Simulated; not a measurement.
# Li2F6, r2SCAN: a self-consistent calculation at fixed positions

Program: an electronic-structure code (development build), plane waves with its own PAW datasets. The cell is disordered. It was generated, and needn't be a real material.

## Input

Lengths are in Å, energies in eV and positions fractional. Keys for the starting density, mixing and convergence are left out.

```yaml
crystal:
  lattice:
    - [4.349547, 0.28267, 0.376194]
    - [-0.056283, 5.240388, -0.306184]
    - [-0.096736, 0.055281, 4.401772]
  atoms:
    - { symbol: Li, position: [0.688451, 0.804953, 0.190297] }
    - { symbol: Li, position: [0.068896, 0.31692, 0.389644] }
    - { symbol: F, position: [0.363022, 0.830228, 0.676393] }
    - { symbol: F, position: [0.562106, 0.155967, 0.59669] }
    - { symbol: F, position: [0.168649, 0.127997, 0.879458] }
    - { symbol: F, position: [0.922647, 0.881613, 0.676997] }
    - { symbol: F, position: [0.495849, 0.351719, 0.989909] }
    - { symbol: F, position: [0.677111, 0.571781, 0.691576] }
kpoints:
  mp_grid: { grid: [4, 4, 4], shift: [0.5, 0.5, 0.0] }
magnetization:
  spin_polarized: false
scf:
  occupations: { method: fermi_dirac }
  lower_state_search: "off"
hamiltonian:
  pseudopotentials: { kind: paw }
  xc: r2scan
basis:
  ecutwfc: 500
```

## Result

- Free energy: -5255.9541 eV per cell, -656.9943 eV per atom (its zero depends on the PAW datasets)
- Energy extrapolated to zero smearing: -5255.8170 eV per cell
- Valence electrons: 48
- k-points at the start of the run: 32
- Spin: not polarised

Electrons near each atom are the smooth valence density's integral over a sphere (radii in Å: Li 1.40, F 0.96). The spheres may overlap, only waves up to 11 Å⁻¹ are summed, and the values aren't ionic charges.

| Atom | Electrons |
|---|---|
| Li 1 | 2.21 |
| Li 2 | 2.23 |
| F 3 | 6.48 |
| F 4 | 6.54 |
| F 5 | 6.51 |
| F 6 | 6.51 |
| F 7 | 6.52 |
| F 8 | 6.51 |

Long-wave Fourier components of the smooth valence density, as its integral over the cell times exp(-iG·r), in electrons:

| h k l | d, Å | Re | Im |
|---|---|---|---|
| 0 1 0 | 5.237 | 6.12 | -2.48 |
| 0 0 1 | 4.389 | -3.01 | 21.9 |
| 1 0 0 | 4.360 | -9.23 | 1.67 |
| 0 1 -1 | 3.448 | 0.34 | -12.2 |
| 1 1 0 | 3.440 | 1.25 | -2.06 |
| 0 1 1 | 3.286 | -7.44 | -0.92 |
| 1 -1 0 | 3.268 | 9.97 | -9.60 |
| 1 0 1 | 3.203 | -0.57 | -8.15 |
| 1 0 -1 | 2.994 | -0.47 | -2.41 |
| 1 1 1 | 2.735 | 5.65 | 3.19 |
| 1 -1 1 | 2.729 | 17.3 | 1.40 |
| 1 1 -1 | 2.680 | -2.56 | -4.88 |
| 0 2 0 | 2.619 | -5.18 | 2.68 |
| 1 -1 -1 | 2.525 | 1.24 | -5.44 |

This state isn't known to be the ground state.
